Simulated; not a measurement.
# Rb4P6, a composed functional: a self-consistent calculation at fixed positions

Program: an electronic-structure code (development build), plane waves with its own PAW datasets. The cell is strained, with displaced atoms. It was generated, and needn't be a real material.

## Input

Lengths are in Å, energies in eV and positions fractional. Keys for the starting density, mixing and convergence are left out.

```yaml
crystal:
  lattice:
    - [-4.849339, 0.052603, 4.645878]
    - [4.829258, -0.047679, 4.62439]
    - [-0.086123, 7.227639, 4.639132]
  atoms:
    - { symbol: Rb, position: [0.716264, 0.308903, 0.993003] }
    - { symbol: Rb, position: [0.298164, 0.737073, 0.997611] }
    - { symbol: Rb, position: [0.76634, 0.248633, 0.496978] }
    - { symbol: Rb, position: [0.265688, 0.761617, 0.49853] }
    - { symbol: P, position: [0.124132, 0.133643, 0.131169] }
    - { symbol: P, position: [0.302135, 0.263253, 0.845965] }
    - { symbol: P, position: [0.885763, 0.841739, 0.849143] }
    - { symbol: P, position: [0.722259, 0.736125, 0.138697] }
    - { symbol: P, position: [0.86798, 0.873434, 0.294292] }
    - { symbol: P, position: [0.159571, 0.160931, 0.692302] }
kpoints:
  mp_grid: { grid: [2, 2, 2], shift: [0, 0, 0] }
magnetization:
  spin_polarized: false
scf:
  occupations: { method: fermi_dirac, width: 0.0177 }
hamiltonian:
  pseudopotentials: { kind: paw }
  xc:
    exchange: pbe
    correlation: pbe
    exx: [{ coeff: 0.367, omega: 0.903 }, { coeff: 0.102 }]
basis:
  ecutwfc: 420
```

## Result

The hybrid ran on the mesh above. Its free energy and density were then corrected to a 3×3×3 mesh, by adding the change that a PBE run showed between the two meshes.

- Free energy: -17623.3321 eV per cell, -1762.3332 eV per atom (its zero depends on the PAW datasets)
- Valence electrons: 66
- k-points at the start of the run: 8
- Spin: not polarised

Electrons near each atom are the smooth valence density's integral over a sphere (radii in Å: Rb 1.40, P 1.39). The spheres may overlap, only waves up to 11 Å⁻¹ are summed, and the values aren't ionic charges.

| Atom | Electrons |
|---|---|
| Rb 1 | 7.47 |
| Rb 2 | 7.48 |
| Rb 3 | 7.46 |
| Rb 4 | 7.46 |
| P 5 | 4.98 |
| P 6 | 4.80 |
| P 7 | 4.64 |
| P 8 | 4.63 |
| P 9 | 4.72 |
| P 10 | 4.55 |

Long-wave Fourier components of the smooth valence density, as its integral over the cell times exp(-iG·r), in electrons:

| h k l | d, Å | Re | Im |
|---|---|---|---|
| 0 0 1 | 7.224 | 7.89 | 0.71 |
| 1 0 1 | 6.120 | 5.12 | -0.23 |
| 0 1 0 | 6.095 | 6.48 | 0.29 |
| 1 0 0 | 6.050 | 5.06 | -0.30 |
| 0 1 1 | 6.032 | 4.78 | 0.18 |
| 1 -1 0 | 4.838 | -3.67 | -1.37 |
| 1 1 1 | 4.635 | -4.80 | -1.97 |
| 1 -1 1 | 4.059 | 8.04 | -2.36 |
| 1 -1 -1 | 3.982 | 4.49 | -2.29 |
| 1 0 2 | 3.941 | -7.61 | -0.38 |
| 0 1 -1 | 3.932 | -7.36 | 1.61 |
| 1 1 2 | 3.903 | 13.7 | -3.14 |
| 1 1 0 | 3.899 | 14.2 | -2.87 |
| 1 0 -1 | 3.884 | -7.49 | 0.98 |

This state isn't known to be the ground state.
